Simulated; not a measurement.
# CsCaH3, r2SCAN0: a self-consistent calculation at fixed positions

Program: an electronic-structure code (development build), plane waves with its own PAW datasets. The cell is a known structure type with other elements put in, then strained and with its atoms displaced. It was generated, and needn't be a real material.

## Input

Lengths are in Å, energies in eV and positions fractional. Keys for the starting density, mixing and convergence are left out.

```yaml
crystal:
  lattice:
    - [4.6209, 0.01088, 0.11716]
    - [0.01088, 4.458729, -0.067544]
    - [0.11716, -0.067544, 4.571205]
  atoms:
    - { symbol: Cs, position: [0.998706, 0.001301, 0.997888] }
    - { symbol: Ca, position: [0.485737, 0.51901, 0.516086] }
    - { symbol: H, position: [0.993036, 0.494727, 0.49331] }
    - { symbol: H, position: [0.487198, 0.005371, 0.494863] }
    - { symbol: H, position: [0.528963, 0.476464, 0.988652] }
kpoints:
  mp_grid: { grid: [2, 2, 2], shift: [0, 0, 0] }
magnetization:
  spin_polarized: false
scf:
  occupations: { method: fermi_dirac }
hamiltonian:
  pseudopotentials: { kind: paw }
  xc: r2scan0
basis:
  ecutwfc: 500
```

## Result

The hybrid ran on the mesh above. Its free energy and density were then corrected to a 4×4×4 mesh, by adding the change that an r2SCAN run showed between the two meshes.

- Free energy: -7558.0410 eV per cell, -1511.6082 eV per atom (its zero depends on the PAW datasets)
- Valence electrons: 22
- k-points at the start of the run: 8
- Spin: not polarised

Electrons near each atom are the smooth valence density's integral over a sphere (radii in Å: Cs 1.40, Ca 1.40, H 0.66). The spheres may overlap, only waves up to 11 Å⁻¹ are summed, and the values aren't ionic charges.

| Atom | Electrons |
|---|---|
| Cs 1 | 6.69 |
| Ca 2 | 8.39 |
| H 3 | 0.65 |
| H 4 | 0.66 |
| H 5 | 0.65 |

Long-wave Fourier components of the smooth valence density, as its integral over the cell times exp(-iG·r), in electrons:

| h k l | d, Å | Re | Im |
|---|---|---|---|
| 1 0 0 | 4.616 | -2.91 | -0.46 |
| 0 0 1 | 4.565 | -2.94 | 0.80 |
| 0 1 0 | 4.457 | -2.93 | 0.59 |
| 1 0 1 | 3.332 | 8.74 | 0.14 |
| 0 1 -1 | 3.238 | 8.46 | -0.20 |
| 1 1 0 | 3.216 | 8.40 | -0.32 |
| 1 -1 0 | 3.197 | 8.18 | 0.87 |
| 1 0 -1 | 3.166 | 8.20 | 1.35 |
| 0 1 1 | 3.142 | 8.06 | -1.37 |
| 1 -1 1 | 2.692 | -0.48 | -0.53 |
| 1 1 1 | 2.647 | -0.52 | 0.86 |
| 1 1 -1 | 2.612 | -0.61 | -0.43 |
| 1 -1 -1 | 2.551 | -0.55 | -1.72 |
| 2 0 0 | 2.308 | 7.54 | 0.75 |

This state isn't known to be the ground state.
